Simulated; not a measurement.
# NaFeBr2O8, PBE with spin-orbit coupling: a self-consistent calculation at fixed positions

Program: an electronic-structure code (development build), plane waves with its own PAW datasets. The cell is a known structure type with other elements put in, at an estimated volume. It was generated, and needn't be a real material.

## Input

Lengths are in Å, energies in eV and positions fractional. Keys for the starting density, mixing and convergence are left out.

```yaml
crystal:
  lattice:
    - [4.257451, 2.806059, 0.0]
    - [4.257451, -2.806059, 0.0]
    - [0.316048, 0.0, -7.416779]
  atoms:
    - { symbol: Na, position: [0.0, 0.0, 0.5] }
    - { symbol: Fe, position: [0.0, 0.0, 0.0] }
    - { symbol: Br, position: [0.3652, 0.3652, 0.77589] }
    - { symbol: Br, position: [0.6348, 0.6348, 0.22411] }
    - { symbol: O, position: [0.2362, 0.2362, 0.9565] }
    - { symbol: O, position: [0.7638, 0.7638, 0.0435] }
    - { symbol: O, position: [0.2862, 0.2862, 0.5754] }
    - { symbol: O, position: [0.7138, 0.7138, 0.4246] }
    - { symbol: O, position: [0.7285, 0.2359, 0.7952] }
    - { symbol: O, position: [0.7641, 0.2715, 0.2048] }
    - { symbol: O, position: [0.2715, 0.7641, 0.2048] }
    - { symbol: O, position: [0.2359, 0.7285, 0.7952] }
kpoints:
  mp_grid: { grid: [4, 4, 3], shift: [0.5, 0.5, 0.5] }
magnetization:
  noncollinear: true
  spin_orbit: true
scf:
  occupations: { method: fermi_dirac, width: 0.0288 }
hamiltonian:
  pseudopotentials: { kind: paw_fr }
  xc: pbe
basis:
  ecutwfc: 420
```

## Result

- Free energy: -16053.5684 eV per cell, -1337.7974 eV per atom (its zero depends on the PAW datasets)
- Energy extrapolated to zero smearing: -16053.5542 eV per cell
- Valence electrons: 87
- k-points at the start of the run: 16
- Spin: spinor wavefunctions, with every site's spin moment under 0.01 μB

Electrons near each atom are the smooth valence density's integral over a sphere (radii in Å: Na 1.40, Fe 1.40, Br 1.40, O 0.95). The spheres may overlap, only waves up to 11 Å⁻¹ are summed, and the values aren't ionic charges.

| Atom | Electrons |
|---|---|
| Na 1 | 8.18 |
| Fe 2 | 15.67 |
| Br 3 | 8.60 |
| Br 4 | 8.60 |
| O 5 | 5.69 |
| O 6 | 5.69 |
| O 7 | 5.68 |
| O 8 | 5.68 |
| O 9 | 5.68 |
| O 10 | 5.68 |
| O 11 | 5.68 |
| O 12 | 5.68 |

Long-wave Fourier components of the smooth valence density, as its integral over the cell times exp(-iG·r), in electrons:

| h k l | d, Å | Re | Im |
|---|---|---|---|
| 0 0 1 | 7.417 | 15.7 | 0.00 |
| 0 1 0 | 4.685 | 13.4 | 0.00 |
| 1 0 0 | 4.685 | 13.4 | 0.00 |
| 1 1 0 | 4.254 | 20.2 | 0.00 |
| 0 1 1 | 4.003 | 20.2 | 0.00 |
| 1 0 1 | 4.003 | 20.2 | 0.00 |
| 0 1 -1 | 3.919 | -5.08 | 0.00 |
| 1 0 -1 | 3.919 | -5.08 | 0.00 |
| 1 1 1 | 3.760 | -3.21 | 0.00 |
| 0 0 2 | 3.708 | 10.8 | 0.00 |
| 1 1 -1 | 3.624 | 21.0 | 0.00 |
| 0 1 2 | 2.941 | 19.2 | 0.00 |
| 1 0 2 | 2.941 | 19.2 | 0.00 |
| 0 1 -2 | 2.875 | 21.6 | 0.00 |

A later search on this cell and these settings reached a state 110 meV per atom lower, so the state above isn't the ground state.
